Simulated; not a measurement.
# Gd3In3Au3, PBE: a self-consistent calculation at fixed positions

Program: an electronic-structure code (development build), plane waves with its own PAW datasets. The cell is disordered. It was generated, and needn't be a real material.

## Input

Lengths are in Å, energies in eV and positions fractional. Keys for the starting density, mixing and convergence are left out.

```yaml
crystal:
  lattice:
    - [6.211473, -0.958162, 1.094898]
    - [-0.236342, 5.942903, -0.242519]
    - [0.333323, 0.209496, 6.21445]
  atoms:
    - { symbol: Gd, position: [0.628992, 0.408759, 0.309625] }
    - { symbol: Gd, position: [0.020098, 0.148792, 0.55102] }
    - { symbol: Gd, position: [0.508052, 0.103012, 0.87268] }
    - { symbol: In, position: [0.055286, 0.325131, 0.009757] }
    - { symbol: In, position: [0.398222, 0.605099, 0.733576] }
    - { symbol: In, position: [0.057059, 0.655341, 0.428164] }
    - { symbol: Au, position: [0.47287, 0.894579, 0.380245] }
    - { symbol: Au, position: [0.786515, 0.583133, 0.833444] }
    - { symbol: Au, position: [0.878172, 0.886975, 0.151919] }
kpoints:
  mp_grid: { grid: [3, 3, 3], shift: [0.5, 0.5, 0.0] }
magnetization:
  spin_polarized: false
scf:
  occupations: { method: fermi_dirac }
  lower_state_search: "off"
hamiltonian:
  pseudopotentials: { kind: paw }
  xc: pbe
basis:
  ecutwfc: 420
```

## Result

- Free energy: -84220.1046 eV per cell, -9357.7894 eV per atom (its zero depends on the PAW datasets)
- Energy extrapolated to zero smearing: -84218.7957 eV per cell
- Valence electrons: 150
- k-points at the start of the run: 14
- Spin: not polarised

Electrons near each atom are the smooth valence density's integral over a sphere (radii in Å: Gd 1.40, In 1.40, Au 1.40). The spheres may overlap, only waves up to 11 Å⁻¹ are summed, and the values aren't ionic charges.

| Atom | Electrons |
|---|---|
| Gd 1 | 15.91 |
| Gd 2 | 15.86 |
| Gd 3 | 15.83 |
| In 4 | 11.61 |
| In 5 | 11.63 |
| In 6 | 11.63 |
| Au 7 | 17.92 |
| Au 8 | 17.92 |
| Au 9 | 17.92 |

Long-wave Fourier components of the smooth valence density, as its integral over the cell times exp(-iG·r), in electrons:

| h k l | d, Å | Re | Im |
|---|---|---|---|
| 1 0 0 | 6.102 | 0.71 | 20.7 |
| 0 0 1 | 6.073 | -3.70 | -3.56 |
| 0 1 0 | 5.834 | -0.28 | 5.82 |
| 1 0 1 | 4.876 | 9.61 | 9.39 |
| 1 -1 0 | 4.709 | 0.13 | -4.17 |
| 0 1 1 | 4.283 | 4.02 | -19.3 |
| 0 1 -1 | 4.136 | -10.3 | 6.16 |
| 1 -1 1 | 4.008 | 5.19 | -8.00 |
| 1 0 -1 | 3.896 | -5.15 | 17.9 |
| 1 1 0 | 3.852 | -8.67 | -10.2 |
| 1 1 1 | 3.522 | -7.52 | 4.37 |
| 1 -1 -1 | 3.489 | 10.4 | -6.28 |
| 2 0 0 | 3.051 | 35.3 | 4.08 |
| 1 1 -1 | 3.037 | -26.5 | 19.1 |

This state isn't known to be the ground state.
